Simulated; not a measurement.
# Bi4Se3, HSE06: a self-consistent calculation at fixed positions

Program: an electronic-structure code (development build), plane waves with its own PAW datasets. The cell is a known structure type with other elements put in, at an estimated volume. It was generated, and needn't be a real material.

## Input

Lengths are in Å, energies in eV and positions fractional. Keys for the starting density, mixing and convergence are left out.

```yaml
crystal:
  lattice:
    - [2.146663, 3.718124, 0.0]
    - [-2.146663, 3.718124, 0.0]
    - [0.0, -2.478749, 13.514491]
  atoms:
    - { symbol: Bi, position: [0.142, 0.142, 0.426] }
    - { symbol: Bi, position: [0.858, 0.858, 0.574] }
    - { symbol: Bi, position: [0.287, 0.287, 0.861] }
    - { symbol: Bi, position: [0.713, 0.713, 0.139] }
    - { symbol: Se, position: [0.0, 0.0, 0.0] }
    - { symbol: Se, position: [0.426, 0.426, 0.278] }
    - { symbol: Se, position: [0.574, 0.574, 0.722] }
kpoints:
  mp_grid: { grid: [3, 3, 1], shift: [0, 0, 0] }
magnetization:
  spin_polarized: false
scf:
  occupations: { method: fermi_dirac }
hamiltonian:
  pseudopotentials: { kind: paw }
  xc: hse06
basis:
  ecutwfc: 420
```

## Result

The hybrid ran on the mesh above. Its free energy and density were then corrected to a 5×5×2 mesh, by adding the change that a PBE run showed between the two meshes.

- Free energy: -66013.5455 eV per cell, -9430.5065 eV per atom (its zero depends on the PAW datasets)
- Valence electrons: 108
- k-points at the start of the run: 4
- Spin: not polarised

Electrons near each atom are the smooth valence density's integral over a sphere (radii in Å: Bi 1.40, Se 1.40). The spheres may overlap, only waves up to 11 Å⁻¹ are summed, and the values aren't ionic charges.

| Atom | Electrons |
|---|---|
| Bi 1 | 12.72 |
| Bi 2 | 12.72 |
| Bi 3 | 12.56 |
| Bi 4 | 12.56 |
| Se 5 | 14.89 |
| Se 6 | 14.81 |
| Se 7 | 14.81 |

Long-wave Fourier components of the smooth valence density, as its integral over the cell times exp(-iG·r), in electrons:

| h k l | d, Å | Re | Im |
|---|---|---|---|
| 0 0 1 | 13.514 | 2.83 | 0.00 |
| 0 0 2 | 6.757 | -1.90 | 0.00 |
| 0 0 3 | 4.505 | 3.99 | 0.00 |
| 0 1 0 | 3.703 | -1.98 | 0.00 |
| 1 1 -1 | 3.703 | -1.98 | 0.00 |
| 1 0 0 | 3.703 | -1.98 | 0.00 |
| 0 1 -1 | 3.657 | 5.90 | 0.00 |
| 1 1 0 | 3.657 | 5.89 | 0.00 |
| 1 0 -1 | 3.657 | 5.90 | 0.00 |
| 0 1 1 | 3.491 | -0.67 | 0.00 |
| 1 1 -2 | 3.491 | -0.68 | 0.00 |
| 1 0 1 | 3.491 | -0.67 | 0.00 |
| 0 1 -2 | 3.380 | 7.21 | 0.00 |
| 1 1 1 | 3.380 | 7.20 | 0.00 |

This state isn't known to be the ground state.
